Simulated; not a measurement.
# CdRh, a composed functional: a self-consistent calculation at fixed positions

Program: an electronic-structure code (development build), plane waves with its own PAW datasets. The cell is a known structure type with other elements put in, at an estimated volume. It was generated, and needn't be a real material.

## Input

Lengths are in Å, energies in eV and positions fractional. Keys for the starting density, mixing and convergence are left out.

```yaml
crystal:
  lattice:
    - [0.0, 2.470801, 2.470801]
    - [2.470801, 0.0, 2.470801]
    - [2.470801, 2.470801, 0.0]
  atoms:
    - { symbol: Cd, position: [0.0, 0.0, 0.0] }
    - { symbol: Rh, position: [0.5, 0.5, 0.5], spin: 1.0 }
kpoints:
  mp_grid: { grid: [6, 6, 6], shift: [0, 0, 0] }
magnetization:
  spin_polarized: true
scf:
  occupations: { method: fermi_dirac }
hamiltonian:
  pseudopotentials: { kind: paw }
  xc: { exchange: pbe, correlation: pbe, exx: { coeff: 0.402 } }
basis:
  ecutwfc: 420
```

## Result

- Free energy: -14662.7942 eV per cell, -7331.3971 eV per atom (its zero depends on the PAW datasets)
- Energy extrapolated to zero smearing: -14662.7936 eV per cell
- Valence electrons: 37
- k-points at the start of the run: 16
- Spin: collinear
- Total spin moment of the cell: about 0.6 μB

Electrons near each atom are the smooth valence density's integral over a sphere (radii in Å: Cd 1.40, Rh 1.40). The spheres may overlap, only waves up to 11 Å⁻¹ are summed, and the values aren't ionic charges. The spin moments are the program's own, from other spheres that don't overlap.

| Atom | Electrons | Spin moment, μB |
|---|---|---|
| Cd 1 | 19.41 | 0.01 |
| Rh 2 | 16.66 | 0.55 |

Long-wave Fourier components of the smooth valence density, as its integral over the cell times exp(-iG·r), in electrons:

| h k l | d, Å | Re | Im |
|---|---|---|---|
| 0 0 1 | 2.853 | 2.68 | 0.00 |
| 0 1 0 | 2.853 | 2.67 | 0.00 |
| 1 0 0 | 2.853 | 2.67 | 0.00 |
| 1 1 1 | 2.853 | 2.65 | 0.00 |
| 0 1 1 | 2.471 | 20.5 | 0.00 |
| 1 0 1 | 2.471 | 20.4 | 0.00 |
| 1 1 0 | 2.471 | 20.4 | 0.00 |
| 0 1 -1 | 1.747 | 12.9 | 0.00 |
| 1 0 -1 | 1.747 | 13.0 | 0.00 |
| 1 1 2 | 1.747 | 13.0 | 0.00 |
| 1 2 1 | 1.747 | 13.1 | 0.00 |
| 1 -1 0 | 1.747 | 13.0 | 0.00 |
| 2 1 1 | 1.747 | 13.0 | 0.00 |
| 0 1 2 | 1.490 | 2.06 | 0.00 |

This state isn't known to be the ground state.
